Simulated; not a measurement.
# Ni4H4Sn4Y4, revPBE: a self-consistent calculation at fixed positions

Program: an electronic-structure code (development build), plane waves with its own PAW datasets. The cell is a known structure type with other elements put in, at an estimated volume. It was generated, and needn't be a real material.

## Input

Lengths are in Å, energies in eV and positions fractional. Keys for the starting density, mixing and convergence are left out.

```yaml
crystal:
  lattice:
    - [7.094311, 0.0, 0.0]
    - [0.0, 8.27833, 0.0]
    - [0.0, 0.0, 4.310691]
  atoms:
    - { symbol: Ni, position: [0.7868, 0.8999, 0.233] }
    - { symbol: Ni, position: [0.2132, 0.1001, 0.733] }
    - { symbol: Ni, position: [0.7132, 0.3999, 0.733] }
    - { symbol: Ni, position: [0.2868, 0.6001, 0.233] }
    - { symbol: H, position: [0.4325, 0.0757, 0.768] }
    - { symbol: H, position: [0.5675, 0.9243, 0.268] }
    - { symbol: H, position: [0.0675, 0.5757, 0.268] }
    - { symbol: H, position: [0.9325, 0.4243, 0.768] }
    - { symbol: Sn, position: [0.6729, 0.5753, 0.259] }
    - { symbol: Sn, position: [0.3271, 0.4247, 0.759] }
    - { symbol: Sn, position: [0.8271, 0.0753, 0.759] }
    - { symbol: Sn, position: [0.1729, 0.9247, 0.259] }
    - { symbol: "Y", position: [0.01, 0.3063, 0.211] }
    - { symbol: "Y", position: [0.99, 0.6937, 0.711] }
    - { symbol: "Y", position: [0.49, 0.8063, 0.711] }
    - { symbol: "Y", position: [0.51, 0.1937, 0.211] }
kpoints:
  mp_grid: { grid: [3, 2, 4], shift: [0.5, 0.0, 0.0] }
magnetization:
  spin_polarized: false
scf:
  occupations: { method: fermi_dirac, width: 0.0428 }
  lower_state_search: "off"
hamiltonian:
  pseudopotentials: { kind: paw }
  xc: revpbe
basis:
  ecutwfc: 420
```

## Result

- Free energy: -62981.2636 eV per cell, -3936.3290 eV per atom (its zero depends on the PAW datasets)
- Energy extrapolated to zero smearing: -62981.2445 eV per cell
- Valence electrons: 176
- k-points at the start of the run: 12
- Spin: not polarised

Electrons near each atom are the smooth valence density's integral over a sphere (radii in Å: Ni 1.38, H 0.66, Sn 1.40, Y 1.40). The spheres may overlap, only waves up to 11 Å⁻¹ are summed, and the values aren't ionic charges.

| Atom | Electrons |
|---|---|
| Ni 1 | 17.82 |
| Ni 2 | 17.82 |
| Ni 3 | 17.82 |
| Ni 4 | 17.82 |
| H 5 | 0.71 |
| H 6 | 0.71 |
| H 7 | 0.71 |
| H 8 | 0.71 |
| Sn 9 | 12.42 |
| Sn 10 | 12.42 |
| Sn 11 | 12.42 |
| Sn 12 | 12.42 |
| Y 13 | 8.90 |
| Y 14 | 8.90 |
| Y 15 | 8.90 |
| Y 16 | 8.90 |

Long-wave Fourier components of the smooth valence density, as its integral over the cell times exp(-iG·r), in electrons:

| h k l | d, Å | Re | Im |
|---|---|---|---|
| 1 1 0 | 5.387 | 16.9 | 0.00 |
| 1 -1 0 | 5.387 | 16.9 | 0.00 |
| 0 2 0 | 4.139 | 23.2 | 0.00 |
| 0 1 1 | 3.823 | 30.3 | -3.55 |
| 0 1 -1 | 3.823 | -30.3 | -3.55 |
| 1 2 0 | 3.575 | -27.7 | 0.00 |
| 1 -2 0 | 3.575 | 27.7 | 0.00 |
| 2 0 0 | 3.547 | -47.0 | 0.00 |
| 1 1 1 | 3.366 | 18.3 | 6.44 |
| 1 1 -1 | 3.366 | -18.3 | 6.44 |
| 1 -1 1 | 3.366 | 18.3 | 6.44 |
| 1 -1 -1 | 3.366 | -18.3 | 6.44 |
| 2 1 0 | 3.260 | -3.45 | 0.00 |
| 2 -1 0 | 3.260 | 3.45 | 0.00 |

This state isn't known to be the ground state.
